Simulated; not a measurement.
# Cd3Y, ωPBEh: a self-consistent calculation at fixed positions

Program: an electronic-structure code (development build), plane waves with its own PAW datasets. The cell is a known structure type with other elements put in, then strained and with its atoms displaced. It was generated, and needn't be a real material.

## Input

Lengths are in Å, energies in eV and positions fractional. Keys for the starting density, mixing and convergence are left out.

```yaml
crystal:
  lattice:
    - [4.39439, -0.021218, -0.015103]
    - [-0.021218, 4.4139, -0.001149]
    - [-0.015103, -0.001149, 4.414333]
  atoms:
    - { symbol: Cd, position: [0.000944, 0.469673, 0.486636] }
    - { symbol: Cd, position: [0.510375, 0.024651, 0.47931] }
    - { symbol: Cd, position: [0.521379, 0.468698, 0.98405] }
    - { symbol: "Y", position: [0.987966, 0.975297, 0.030773] }
kpoints:
  mp_grid: { grid: [3, 3, 3], shift: [0, 0, 0] }
magnetization:
  spin_polarized: false
scf:
  occupations: { method: fermi_dirac }
hamiltonian:
  pseudopotentials: { kind: paw }
  xc: wpbeh
basis:
  ecutwfc: 420
```

## Result

The hybrid ran on the mesh above. Its free energy and density were then corrected to a 4×4×4 mesh, by adding the change that a PBE run showed between the two meshes.

- Free energy: -28616.7194 eV per cell, -7154.1798 eV per atom (its zero depends on the PAW datasets)
- Valence electrons: 71
- k-points at the start of the run: 14
- Spin: not polarised

Electrons near each atom are the smooth valence density's integral over a sphere (radii in Å: Cd 1.40, Y 1.40). The spheres may overlap, only waves up to 11 Å⁻¹ are summed, and the values aren't ionic charges.

| Atom | Electrons |
|---|---|
| Cd 1 | 18.89 |
| Cd 2 | 18.90 |
| Cd 3 | 18.88 |
| Y 4 | 8.93 |

Long-wave Fourier components of the smooth valence density, as the integral over the cell of the density times exp(-iG·r), in electrons:

| h k l | d, Å | Re | Im |
|---|---|---|---|
| 0 0 1 | 4.414 | -8.96 | -3.32 |
| 0 1 0 | 4.414 | -8.62 | -7.69 |
| 1 0 0 | 4.394 | -8.79 | 3.73 |
| 1 -1 0 | 3.129 | -8.88 | -3.44 |
| 1 0 -1 | 3.125 | -8.46 | 3.22 |
| 0 1 -1 | 3.122 | -8.21 | 5.86 |
| 0 1 1 | 3.120 | -8.35 | -0.17 |
| 1 0 1 | 3.104 | -8.43 | -0.34 |
| 1 1 0 | 3.099 | -8.01 | 2.55 |
| 1 -1 -1 | 2.558 | 38.3 | -8.30 |
| 1 -1 1 | 2.547 | 38.9 | -2.58 |
| 1 1 -1 | 2.543 | 38.5 | -1.62 |
| 1 1 1 | 2.530 | 38.8 | 4.14 |
| 0 0 2 | 2.207 | 33.5 | 5.12 |

This state isn't known to be the ground state.
